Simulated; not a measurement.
# BK2S2O8, r2SCAN: a self-consistent calculation at fixed positions

Program: an electronic-structure code (development build), plane waves with its own PAW datasets. The cell is a known structure type with other elements put in, then strained and with its atoms displaced. It was generated, and needn't be a real material.

## Input

Lengths are in Å, energies in eV and positions fractional. Keys for the starting density, mixing and convergence are left out.

```yaml
crystal:
  lattice:
    - [1.977601, -4.98139, 0.029189]
    - [-0.042889, 2.876531, -4.49651]
    - [5.436703, 4.933527, 0.010543]
  atoms:
    - { symbol: B, position: [0.001126, 0.999715, 0.998737] }
    - { symbol: K, position: [0.205412, 0.801994, 0.609926] }
    - { symbol: K, position: [0.79818, 0.203802, 0.389049] }
    - { symbol: S, position: [0.40326, 0.595901, 0.212178] }
    - { symbol: S, position: [0.597924, 0.409757, 0.786668] }
    - { symbol: O, position: [0.339152, 0.668891, 0.008944] }
    - { symbol: O, position: [0.666946, 0.338709, 0.993271] }
    - { symbol: O, position: [0.289934, 0.256011, 0.314324] }
    - { symbol: O, position: [0.752305, 0.718732, 0.316716] }
    - { symbol: O, position: [0.278298, 0.71434, 0.311497] }
    - { symbol: O, position: [0.716517, 0.74438, 0.684758] }
    - { symbol: O, position: [0.722064, 0.278577, 0.690787] }
    - { symbol: O, position: [0.25028, 0.281504, 0.68472] }
kpoints:
  mp_grid: { grid: [4, 4, 3], shift: [0.0, 0.5, 0.5] }
magnetization:
  spin_polarized: false
scf:
  occupations: { method: fermi_dirac }
  lower_state_search: "off"
hamiltonian:
  pseudopotentials: { kind: paw }
  xc: r2scan
basis:
  ecutwfc: 500
```

## Result

- Free energy: -9593.7805 eV per cell, -737.9831 eV per atom (its zero depends on the PAW datasets)
- Energy extrapolated to zero smearing: -9593.6683 eV per cell
- Valence electrons: 81
- k-points at the start of the run: 24
- Spin: not polarised

Electrons near each atom are the smooth valence density's integral over a sphere (radii in Å: B 1.15, K 1.40, S 1.32, O 0.95). The spheres may overlap, only waves up to 11 Å⁻¹ are summed, and the values aren't ionic charges.

| Atom | Electrons |
|---|---|
| B 1 | 1.68 |
| K 2 | 7.94 |
| K 3 | 7.94 |
| S 4 | 9.38 |
| S 5 | 9.26 |
| O 6 | 6.09 |
| O 7 | 6.05 |
| O 8 | 5.79 |
| O 9 | 5.72 |
| O 10 | 5.79 |
| O 11 | 5.82 |
| O 12 | 5.74 |
| O 13 | 5.74 |

Long-wave Fourier components of the smooth valence density, as its integral over the cell times exp(-iG·r), in electrons:

| h k l | d, Å | Re | Im |
|---|---|---|---|
| 0 0 1 | 6.707 | -9.45 | -0.05 |
| 1 0 0 | 4.510 | -10.1 | 0.12 |
| 1 -1 -1 | 4.509 | -10.6 | -0.10 |
| 0 1 0 | 4.485 | -10.3 | 0.12 |
| 1 -1 0 | 4.244 | -0.68 | -0.13 |
| 1 0 -1 | 4.176 | -0.54 | 0.04 |
| 0 1 1 | 4.174 | -0.65 | 0.38 |
| 1 0 1 | 3.421 | -10.8 | 0.20 |
| 0 1 -1 | 3.401 | -10.6 | -0.23 |
| 1 -1 -2 | 3.385 | -10.2 | -0.05 |
| 0 0 2 | 3.353 | -12.0 | -0.02 |
| 1 -1 1 | 3.067 | 7.82 | 0.15 |
| 0 1 2 | 3.021 | 8.53 | 0.04 |
| 1 0 -2 | 3.015 | 8.41 | -0.16 |

This state isn't known to be the ground state.
